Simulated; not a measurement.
# F12Ti4, PBE +U: a self-consistent calculation at fixed positions

Program: an electronic-structure code (development build), plane waves with its own PAW datasets. The cell matches entry 1540115 of the Crystallography Open Database, at 0.962 times its volume per atom.

## Input

Lengths are in Å, energies in eV and positions fractional. Keys for the starting density, mixing and convergence are left out.

```yaml
crystal:
  lattice:
    - [2.68175123, 1.54830688, 4.48854028]
    - [-5.36350245, 3.09661377, 8.97708055]
    - [0.0, -3.09662364, 4.48854028]
  atoms:
    - { symbol: F, position: [0.8103, 0.34485, 0.25] }
    - { symbol: F, position: [0.8103, 0.84485, 0.25] }
    - { symbol: F, position: [0.25, 0.40515, 0.6897] }
    - { symbol: F, position: [0.25, 0.90515, 0.6897] }
    - { symbol: F, position: [0.6897, 0.125, 0.8103] }
    - { symbol: F, position: [0.6897, 0.625, 0.8103] }
    - { symbol: F, position: [0.1897, 0.15515, 0.75] }
    - { symbol: F, position: [0.1897, 0.65515, 0.75] }
    - { symbol: F, position: [0.75, 0.09485, 0.3103] }
    - { symbol: F, position: [0.75, 0.59485, 0.3103] }
    - { symbol: F, position: [0.3103, 0.375, 0.1897] }
    - { symbol: F, position: [0.3103, 0.875, 0.1897] }
    - { symbol: Ti, position: [0.0, 0.0, 0.0], spin: 1.0 }
    - { symbol: Ti, position: [0.0, 0.5, 0.0], spin: 1.0 }
    - { symbol: Ti, position: [0.5, 0.25, 0.5], spin: 1.0 }
    - { symbol: Ti, position: [0.5, 0.75, 0.5], spin: 1.0 }
kpoints:
  mp_grid: { grid: [4, 2, 4], shift: [0.5, 0.0, 0.5] }
magnetization:
  spin_polarized: true
scf:
  occupations: { method: gaussian, width: 0.0178 }
hamiltonian:
  pseudopotentials: { kind: paw }
  xc: pbe
  hubbard:
    projectors: all-electron-ortho-atomic
    sites: [{ species: Ti, l: d, u_eff: 3.07 }]
basis:
  ecutwfc: 420
```

## Result

- Free energy: -19711.5490 eV per cell, -1231.9718 eV per atom (its zero depends on the PAW datasets)
- Energy extrapolated to zero smearing: -19711.5490 eV per cell
- Valence electrons: 132
- k-points at the start of the run: 12
- Spin: collinear
- Total spin moment of the cell: about 4.0 μB

Electrons near each atom are the smooth valence density's integral over a sphere (radii in Å: F 0.96, Ti 1.40). The spheres may overlap, only waves up to 11 Å⁻¹ are summed, and the values aren't ionic charges. The spin moments are the program's own, from other spheres that don't overlap.

| Atom | Electrons | Spin moment, μB |
|---|---|---|
| F 1 | 6.79 | 0.01 |
| F 2 | 6.79 | 0.01 |
| F 3 | 6.79 | 0.01 |
| F 4 | 6.79 | 0.01 |
| F 5 | 6.79 | 0.01 |
| F 6 | 6.79 | 0.01 |
| F 7 | 6.79 | 0.01 |
| F 8 | 6.79 | 0.01 |
| F 9 | 6.79 | 0.01 |
| F 10 | 6.79 | 0.01 |
| F 11 | 6.79 | 0.01 |
| F 12 | 6.79 | 0.01 |
| Ti 13 | 11.74 | 0.71 |
| Ti 14 | 11.74 | 0.71 |
| Ti 15 | 11.74 | 0.71 |
| Ti 16 | 11.74 | 0.71 |

Long-wave Fourier components of the smooth valence density, as its integral over the cell times exp(-iG·r), in electrons:

| h k l | d, Å | Re | Im |
|---|---|---|---|
| 0 0 1 | 4.391 | -0.07 | 0.00 |
| 1 0 0 | 4.391 | 0.07 | 0.00 |
| 1 0 1 | 3.823 | 54.0 | 0.00 |
| 0 2 1 | 3.823 | 54.1 | 0.00 |
| 1 2 0 | 3.823 | 54.1 | 0.00 |
| 1 2 2 | 2.726 | 8.89 | 0.00 |
| 2 2 1 | 2.726 | 8.89 | 0.00 |
| 1 4 1 | 2.726 | 8.79 | 0.00 |
| 1 0 -1 | 2.682 | 2.91 | 0.00 |
| 1 -2 0 | 2.682 | 2.72 | 0.00 |
| 0 2 -1 | 2.682 | 2.72 | 0.00 |
| 1 4 2 | 2.330 | -0.37 | 0.00 |
| 2 4 1 | 2.330 | 0.37 | 0.00 |
| 1 0 2 | 2.302 | -26.4 | 0.00 |

This state isn't known to be the ground state.
